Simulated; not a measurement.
# Lu2Br2O2, a composed functional: a self-consistent calculation at fixed positions

Program: an electronic-structure code (development build), plane waves with its own PAW datasets. The cell is a slab in vacuum. It was generated, and needn't be a real material.

## Input

Lengths are in Å, energies in eV and positions fractional. Keys for the starting density, mixing and convergence are left out.

```yaml
crystal:
  lattice:
    - [3.727906, 0.0, 0.0]
    - [-0.170824, 8.312084, 0.0]
    - [0.0, 0.0, 18.94904906]
  atoms:
    - { symbol: Lu, position: [0.744523, 0.368273, 0.55005154] }
    - { symbol: Lu, position: [0.233567, 0.635983, 0.44993051] }
    - { symbol: Br, position: [0.250824, 0.170561, 0.44857132] }
    - { symbol: Br, position: [0.713371, 0.829192, 0.54634411] }
    - { symbol: O, position: [0.230146, 0.502997, 0.55142868] }
    - { symbol: O, position: [0.724613, 0.497992, 0.45199665] }
kpoints:
  mp_grid: { grid: [5, 2, 1], shift: [0.5, 0.5, 0.0] }
magnetization:
  spin_polarized: false
scf:
  occupations: { method: fermi_dirac, width: 0.097 }
  lower_state_search: "off"
hamiltonian:
  pseudopotentials: { kind: paw }
  xc: { exchange: rpw86, correlation: lyp }
efield:
  axis: 3
  dipole_correction: true
basis:
  ecutwfc: 420
```

## Result

- Free energy: -36375.0023 eV per cell, -6062.5004 eV per atom (its zero depends on the PAW datasets)
- Energy extrapolated to zero smearing: -36375.0001 eV per cell
- Valence electrons: 76
- k-points at the start of the run: 5
- Spin: not polarised

Electrons near each atom are the smooth valence density's integral over a sphere (radii in Å: Lu 1.40, Br 1.40, O 0.95). The spheres may overlap, only waves up to 11 Å⁻¹ are summed, and the values aren't ionic charges.

| Atom | Electrons |
|---|---|
| Lu 1 | 22.93 |
| Lu 2 | 22.87 |
| Br 3 | 6.02 |
| Br 4 | 6.03 |
| O 5 | 5.70 |
| O 6 | 5.71 |

Long-wave Fourier components of the smooth valence density, as the integral over the cell of the density times exp(-iG·r), in electrons:

| h k l | d, Å | Re | Im |
|---|---|---|---|
| 0 0 1 | 18.949 | -71.4 | -0.09 |
| 0 0 2 | 9.475 | 58.6 | 0.14 |
| 0 1 0 | 8.312 | -36.7 | 0.43 |
| 0 1 1 | 7.612 | 41.5 | -0.83 |
| 0 1 -1 | 7.612 | 27.8 | -0.09 |
| 0 0 3 | 6.316 | -40.3 | -0.12 |
| 0 1 2 | 6.248 | -41.8 | 1.17 |
| 0 1 -2 | 6.248 | -15.8 | -0.10 |
| 0 1 3 | 5.029 | 38.0 | -1.31 |
| 0 1 -3 | 5.029 | 2.38 | 0.13 |
| 0 0 4 | 4.737 | 19.9 | 0.08 |
| 0 2 0 | 4.156 | 1.59 | 0.05 |
| 0 1 4 | 4.116 | -30.7 | 1.21 |
| 0 1 -4 | 4.116 | 10.6 | -0.04 |

This state isn't known to be the ground state.
